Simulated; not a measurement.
# TbGa2Os2, a composed functional: a self-consistent calculation at fixed positions

Program: an electronic-structure code (development build), plane waves with its own PAW datasets. The cell is a known structure type with other elements put in, at an estimated volume. It was generated, and needn't be a real material.

## Input

Lengths are in Å, energies in eV and positions fractional. Keys for the starting density, mixing and convergence are left out.

```yaml
crystal:
  lattice:
    - [0.0, 4.232459, 0.0]
    - [4.232459, 0.0, 0.0]
    - [2.11623, 2.11623, -4.967287]
  atoms:
    - { symbol: Tb, position: [0.0, 0.0, 0.0] }
    - { symbol: Ga, position: [0.3783, 0.3783, 0.2434] }
    - { symbol: Ga, position: [0.6217, 0.6217, 0.7566] }
    - { symbol: Os, position: [0.75, 0.25, 0.5] }
    - { symbol: Os, position: [0.25, 0.75, 0.5] }
kpoints:
  mp_grid: { grid: [5, 5, 4], shift: [0.0, 0.0, 0.0] }
magnetization:
  spin_polarized: false
scf:
  occupations: { method: fermi_dirac }
  lower_state_search: "off"
hamiltonian:
  pseudopotentials: { kind: paw }
  xc:
    exchange: { pbe: { weight: 1.0, kappa: 0.784, mu: 0.1646 } }
    correlation: lda
basis:
  ecutwfc: 420
```

## Result

- Free energy: -40307.8199 eV per cell, -8061.5640 eV per atom (its zero depends on the PAW datasets)
- Energy extrapolated to zero smearing: -40307.3834 eV per cell
- Valence electrons: 77
- k-points at the start of the run: 33
- Spin: not polarised

Electrons near each atom are the smooth valence density's integral over a sphere (radii in Å: Tb 1.40, Ga 1.40, Os 1.40). The spheres may overlap, only waves up to 11 Å⁻¹ are summed, and the values aren't ionic charges.

| Atom | Electrons |
|---|---|
| Tb 1 | 16.85 |
| Ga 2 | 12.77 |
| Ga 3 | 12.77 |
| Os 4 | 14.99 |
| Os 5 | 14.99 |

Long-wave Fourier components of the smooth valence density, as its integral over the cell times exp(-iG·r), in electrons:

| h k l | d, Å | Re | Im |
|---|---|---|---|
| 0 0 1 | 4.967 | -9.54 | 0.00 |
| 0 1 0 | 3.894 | -1.10 | 0.00 |
| 0 1 1 | 3.894 | -1.10 | 0.00 |
| 1 0 0 | 3.894 | -1.10 | 0.00 |
| 1 0 1 | 3.894 | -1.10 | 0.00 |
| 1 1 1 | 2.993 | 11.7 | 0.00 |
| 1 -1 0 | 2.993 | 11.7 | 0.00 |
| 0 1 2 | 2.608 | 21.5 | 0.00 |
| 0 1 -1 | 2.608 | 21.5 | 0.00 |
| 1 0 2 | 2.608 | 21.5 | 0.00 |
| 1 0 -1 | 2.608 | 21.5 | 0.00 |
| 1 -1 1 | 2.563 | 26.1 | 0.00 |
| 1 -1 -1 | 2.563 | 26.1 | 0.00 |
| 1 1 0 | 2.563 | 26.1 | 0.00 |

This state isn't known to be the ground state.
